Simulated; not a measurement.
# Ga4I2Bi2Ca2, a composed functional +U: a self-consistent calculation at fixed positions

Program: an electronic-structure code (development build), plane waves with its own PAW datasets. The cell is a known structure type with other elements put in, at an estimated volume. It was generated, and needn't be a real material.

## Input

Lengths are in Å, energies in eV and positions fractional. Keys for the starting density, mixing and convergence are left out.

```yaml
crystal:
  lattice:
    - [6.119568, 0.0, 0.0]
    - [3.059784, -7.092758, 0.0]
    - [0.0, 0.0, -5.888915]
  atoms:
    - { symbol: Ga, position: [0.251, 0.0, 0.0] }
    - { symbol: Ga, position: [0.749, 0.0, 0.5] }
    - { symbol: Ga, position: [0.749, 0.0, 0.0] }
    - { symbol: Ga, position: [0.251, 0.0, 0.5] }
    - { symbol: I, position: [0.748, 0.504, 0.75] }
    - { symbol: I, position: [0.252, 0.496, 0.25] }
    - { symbol: Bi, position: [0.0689, 0.8622, 0.75] }
    - { symbol: Bi, position: [0.9311, 0.1378, 0.25] }
    - { symbol: Ca, position: [0.3971, 0.2058, 0.75] }
    - { symbol: Ca, position: [0.6029, 0.7942, 0.25] }
kpoints:
  mp_grid: { grid: [3, 3, 3], shift: [0.0, 0.5, 0.0] }
magnetization:
  spin_polarized: false
scf:
  occupations: { method: gaussian, width: 0.0261 }
  lower_state_search: "off"
hamiltonian:
  pseudopotentials: { kind: paw }
  xc:
    exchange: { pbe: { weight: 1.0, kappa: 1.008, mu: 0.1887 } }
    correlation: { pbe: { weight: 1.0, beta: 0.0784 } }
  hubbard:
    projectors: all-electron-ortho-atomic
    sites: [{ species: I, l: p, u_eff: 6.42 }]
basis:
  ecutwfc: 420
```

## Result

- Free energy: -58322.5254 eV per cell, -5832.2525 eV per atom (its zero depends on the PAW datasets)
- Energy extrapolated to zero smearing: -58322.5238 eV per cell
- Valence electrons: 136
- k-points at the start of the run: 8
- Spin: not polarised

Electrons near each atom are the smooth valence density's integral over a sphere (radii in Å: Ga 1.40, I 1.40, Bi 1.40, Ca 1.40). The spheres may overlap, only waves up to 11 Å⁻¹ are summed, and the values aren't ionic charges.

| Atom | Electrons |
|---|---|
| Ga 1 | 12.66 |
| Ga 2 | 12.66 |
| Ga 3 | 12.66 |
| Ga 4 | 12.66 |
| I 5 | 15.22 |
| I 6 | 15.22 |
| Bi 7 | 13.46 |
| Bi 8 | 13.46 |
| Ca 9 | 8.76 |
| Ca 10 | 8.76 |

Eigenvalues of the Hubbard occupation matrices (for one spin):

- I 5 5p: 0.95 0.96 0.96
- I 6 5p: 0.95 0.96 0.96

Long-wave Fourier components of the smooth valence density, as its integral over the cell times exp(-iG·r), in electrons:

| h k l | d, Å | Re | Im |
|---|---|---|---|
| 0 1 0 | 7.093 | 39.0 | 0.00 |
| 1 0 0 | 5.619 | 8.47 | 0.00 |
| 1 1 0 | 5.619 | 8.47 | 0.00 |
| 0 1 1 | 4.531 | -3.32 | 0.00 |
| 0 1 -1 | 4.531 | 3.32 | 0.00 |
| 1 0 1 | 4.065 | -8.56 | 0.00 |
| 1 0 -1 | 4.065 | 8.56 | 0.00 |
| 1 1 1 | 4.065 | 8.56 | 0.00 |
| 1 1 -1 | 4.065 | -8.56 | 0.00 |
| 1 2 0 | 3.742 | 10.3 | 0.00 |
| 1 -1 0 | 3.742 | 10.3 | 0.00 |
| 0 2 0 | 3.546 | 49.2 | 0.00 |
| 1 2 1 | 3.158 | -48.3 | 0.00 |
| 1 2 -1 | 3.158 | 48.3 | 0.00 |

This state isn't known to be the ground state.
